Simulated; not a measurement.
# PBr4, HSE06: a self-consistent calculation at fixed positions

Program: an electronic-structure code (development build), plane waves with its own PAW datasets. The system is an isolated atom, molecule or cluster in a periodic box.

## Input

Lengths are in Å, energies in eV and positions fractional. Keys for the starting density, mixing and convergence are left out.

```yaml
crystal:
  lattice:
    - [14.655701, 0.0, 0.0]
    - [0.0, 14.591948, 0.0]
    - [0.0, 0.0, 14.377561]
  atoms:
    - { symbol: P, position: [0.505218233, 0.487324832, 0.466416956] }
    - { symbol: Br, position: [0.473047829, 0.523497152, 0.605679738] }
    - { symbol: Br, position: [0.386836754, 0.437621387, 0.394320262] }
    - { symbol: Br, position: [0.613163246, 0.388526868, 0.459989575] }
    - { symbol: Br, position: [0.553241348, 0.611473132, 0.394441201] }
kpoints:
  mp_grid: { grid: [1, 1, 1], shift: [0, 0, 0] }
magnetization:
  spin_polarized: true
scf:
  occupations: { method: cold, width: 0.0229 }
hamiltonian:
  pseudopotentials: { kind: paw }
  xc: hse06
basis:
  ecutwfc: 420
```

## Result

- Free energy: -11896.7969 eV per cell, -2379.3594 eV per atom (its zero depends on the PAW datasets)
- Valence electrons: 33
- k-points at the start of the run: 1
- Spin: collinear
- Total spin moment of the cell: about -1.0 μB

Electrons near each atom are the smooth valence density's integral over a sphere (radii in Å: P 1.39, Br 1.40). The spheres may overlap, only waves up to 11 Å⁻¹ are summed, and the values aren't ionic charges. The spin moments are the program's own, from other spheres that don't overlap.

| Atom | Electrons | Spin moment, μB |
|---|---|---|
| P 1 | 5.24 | -0.18 |
| Br 2 | 6.21 | -0.09 |
| Br 3 | 6.19 | -0.10 |
| Br 4 | 6.20 | -0.10 |
| Br 5 | 6.15 | -0.10 |

Long-wave Fourier components of the smooth valence density, as its integral over the cell times exp(-iG·r), in electrons:

| h k l | d, Å | Re | Im |
|---|---|---|---|
| 1 0 0 | 14.656 | -27.9 | 1.24 |
| 0 1 0 | 14.592 | -27.9 | -1.93 |
| 0 0 1 | 14.378 | -27.0 | -6.83 |
| 1 1 0 | 10.341 | 23.7 | 0.47 |
| 1 -1 0 | 10.341 | 23.9 | -0.55 |
| 1 0 1 | 10.263 | 23.3 | 3.32 |
| 1 0 -1 | 10.263 | 22.4 | -6.77 |
| 0 1 1 | 10.241 | 22.2 | 7.25 |
| 0 1 -1 | 10.241 | 23.4 | -2.71 |
| 1 1 1 | 8.395 | -19.7 | -2.71 |
| 1 1 -1 | 8.395 | -19.9 | 1.96 |
| 1 -1 1 | 8.395 | -19.3 | -3.14 |
| 1 -1 -1 | 8.395 | -18.8 | 6.33 |
| 2 0 0 | 7.328 | 16.2 | -2.01 |

This state isn't known to be the ground state.
